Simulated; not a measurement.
# Bi6CaAs4P, a composed functional: a self-consistent calculation at fixed positions

Program: an electronic-structure code (development build), plane waves with its own PAW datasets. The cell is a crystal's, with a point defect. It was generated, and needn't be a real material.

## Input

Lengths are in Å, energies in eV and positions fractional. Keys for the starting density, mixing and convergence are left out.

```yaml
crystal:
  lattice:
    - [8.905091, 0.026497, -0.068214]
    - [-4.429599, 7.441028, 0.104149]
    - [-0.035571, 0.042174, 4.626892]
  atoms:
    - { symbol: Bi, position: [0.534788, 0.470788, 0.02388] }
    - { symbol: Bi, position: [0.925437, 0.471286, 0.989448] }
    - { symbol: Bi, position: [0.542782, 0.070968, 0.026242] }
    - { symbol: Ca, position: [0.999919, 0.010735, 0.980784] }
    - { symbol: As, position: [0.797362, 0.185491, 0.477502] }
    - { symbol: As, position: [0.36215, 0.185062, 0.489012] }
    - { symbol: As, position: [0.815566, 0.63156, 0.503689] }
    - { symbol: As, position: [0.329512, 0.6737, 0.984509] }
    - { symbol: Bi, position: [0.198849, 0.811265, 0.498935] }
    - { symbol: Bi, position: [0.607073, 0.80471, 0.489855] }
    - { symbol: Bi, position: [0.20467, 0.407294, 0.511972] }
    - { symbol: P, position: [0.691644, 0.327617, 0.680236] }
kpoints:
  mp_grid: { grid: [3, 3, 4], shift: [0.5, 0.5, 0.0] }
magnetization:
  spin_polarized: false
scf:
  occupations: { method: fermi_dirac, width: 0.0181 }
  lower_state_search: "off"
hamiltonian:
  pseudopotentials: { kind: paw }
  xc: { exchange: pbe, correlation: lyp }
total_charge: 2
basis:
  ecutwfc: 420
```

## Result

- Free energy: -96300.5985 eV per cell, -8025.0499 eV per atom (its zero depends on the PAW datasets)
- Energy extrapolated to zero smearing: -96300.5945 eV per cell
- Valence electrons: 163
- k-points at the start of the run: 19
- Spin: not polarised

Electrons near each atom are the smooth valence density's integral over a sphere (radii in Å: Bi 1.40, Ca 1.40, As 1.40, P 1.39). The spheres may overlap, only waves up to 11 Å⁻¹ are summed, and the values aren't ionic charges.

| Atom | Electrons |
|---|---|
| Bi 1 | 12.73 |
| Bi 2 | 12.96 |
| Bi 3 | 12.86 |
| Ca 4 | 8.22 |
| As 5 | 14.23 |
| As 6 | 13.90 |
| As 7 | 13.97 |
| As 8 | 13.85 |
| Bi 9 | 12.78 |
| Bi 10 | 12.77 |
| Bi 11 | 12.75 |
| P 12 | 5.27 |

Long-wave Fourier components of the smooth valence density, as its integral over the cell times exp(-iG·r), in electrons:

| h k l | d, Å | Re | Im |
|---|---|---|---|
| 1 0 0 | 7.665 | -15.2 | 2.49 |
| 1 -1 0 | 7.623 | -16.2 | -1.95 |
| 0 1 0 | 7.453 | -13.9 | -0.32 |
| 0 0 1 | 4.626 | -19.1 | 0.01 |
| 2 -1 0 | 4.452 | -1.22 | -5.59 |
| 1 1 0 | 4.351 | -1.37 | 0.57 |
| 1 -2 0 | 4.327 | -2.19 | -0.19 |
| 1 -1 -1 | 3.995 | -9.63 | 4.39 |
| 1 0 -1 | 3.967 | -8.37 | -5.78 |
| 0 1 1 | 3.963 | -9.92 | -1.07 |
| 1 0 1 | 3.954 | -6.64 | 1.85 |
| 1 -1 1 | 3.916 | -8.25 | 2.87 |
| 0 1 -1 | 3.898 | -7.96 | 6.15 |
| 2 0 0 | 3.833 | -11.8 | 12.1 |

This state isn't known to be the ground state.
